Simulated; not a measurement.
# Y2CuO4, a composed functional: a self-consistent calculation at fixed positions

Program: an electronic-structure code (development build), plane waves with its own PAW datasets. The cell is a known structure type with other elements put in, then strained and with its atoms displaced. It was generated, and needn't be a real material.

## Input

Lengths are in Å, energies in eV and positions fractional. Keys for the starting density, mixing and convergence are left out.

```yaml
crystal:
  lattice:
    - [-0.054405, 3.704185, -0.078866]
    - [3.726388, -0.054405, 0.05835]
    - [1.747492, 1.944507, -5.526773]
  atoms:
    - { symbol: "Y", position: [0.324523, 0.33659, 0.286431] }
    - { symbol: "Y", position: [0.638241, 0.667777, 0.694086] }
    - { symbol: Cu, position: [0.002699, 0.014578, 0.001172] }
    - { symbol: O, position: [0.745894, 0.275373, 0.464582] }
    - { symbol: O, position: [0.253478, 0.705293, 0.510132] }
    - { symbol: O, position: [0.49581, 0.968285, 0.015871] }
    - { symbol: O, position: [0.992183, 0.510711, 0.990941] }
kpoints:
  mp_grid: { grid: [5, 5, 3], shift: [0.5, 0.0, 0.0] }
magnetization:
  spin_polarized: false
scf:
  occupations: { method: methfessel_paxton, width: 0.2459 }
  lower_state_search: "off"
hamiltonian:
  pseudopotentials: { kind: paw }
  xc:
    exchange: { pbe: { weight: 1.0, kappa: 1.001, mu: 0.1264 } }
    correlation: pbe
total_charge: 2
basis:
  ecutwfc: 420
```

## Result

- Free energy: -16438.7507 eV per cell, -2348.3930 eV per atom (its zero depends on the PAW datasets)
- Energy extrapolated to zero smearing: -16438.7383 eV per cell
- Valence electrons: 63
- k-points at the start of the run: 38
- Spin: not polarised

Electrons near each atom are the smooth valence density's integral over a sphere (radii in Å: Y 1.40, Cu 1.40, O 0.95). The spheres may overlap, only waves up to 11 Å⁻¹ are summed, and the values aren't ionic charges.

| Atom | Electrons |
|---|---|
| Y 1 | 9.21 |
| Y 2 | 9.08 |
| Cu 3 | 19.44 |
| O 4 | 5.62 |
| O 5 | 5.61 |
| O 6 | 5.61 |
| O 7 | 5.58 |

Long-wave Fourier components of the smooth valence density, as its integral over the cell times exp(-iG·r), in electrons:

| h k l | d, Å | Re | Im |
|---|---|---|---|
| 0 0 1 | 5.511 | 12.4 | -1.56 |
| 0 1 0 | 3.561 | 6.64 | -0.17 |
| 1 0 1 | 3.554 | 8.96 | -0.78 |
| 0 1 1 | 3.495 | 7.41 | -1.26 |
| 1 0 0 | 3.464 | 8.17 | -0.96 |
| 0 0 2 | 2.755 | 22.0 | -0.26 |
| 1 0 2 | 2.664 | 19.2 | 2.55 |
| 1 -1 0 | 2.663 | 6.60 | 2.92 |
| 0 1 -1 | 2.656 | 25.1 | -0.16 |
| 1 1 1 | 2.588 | 6.03 | -1.93 |
| 0 1 2 | 2.576 | 21.6 | -0.63 |
| 1 0 -1 | 2.554 | 20.6 | -0.14 |
| 1 -1 1 | 2.448 | 9.93 | 0.86 |
| 1 1 2 | 2.350 | 11.5 | -0.64 |

This state isn't known to be the ground state.
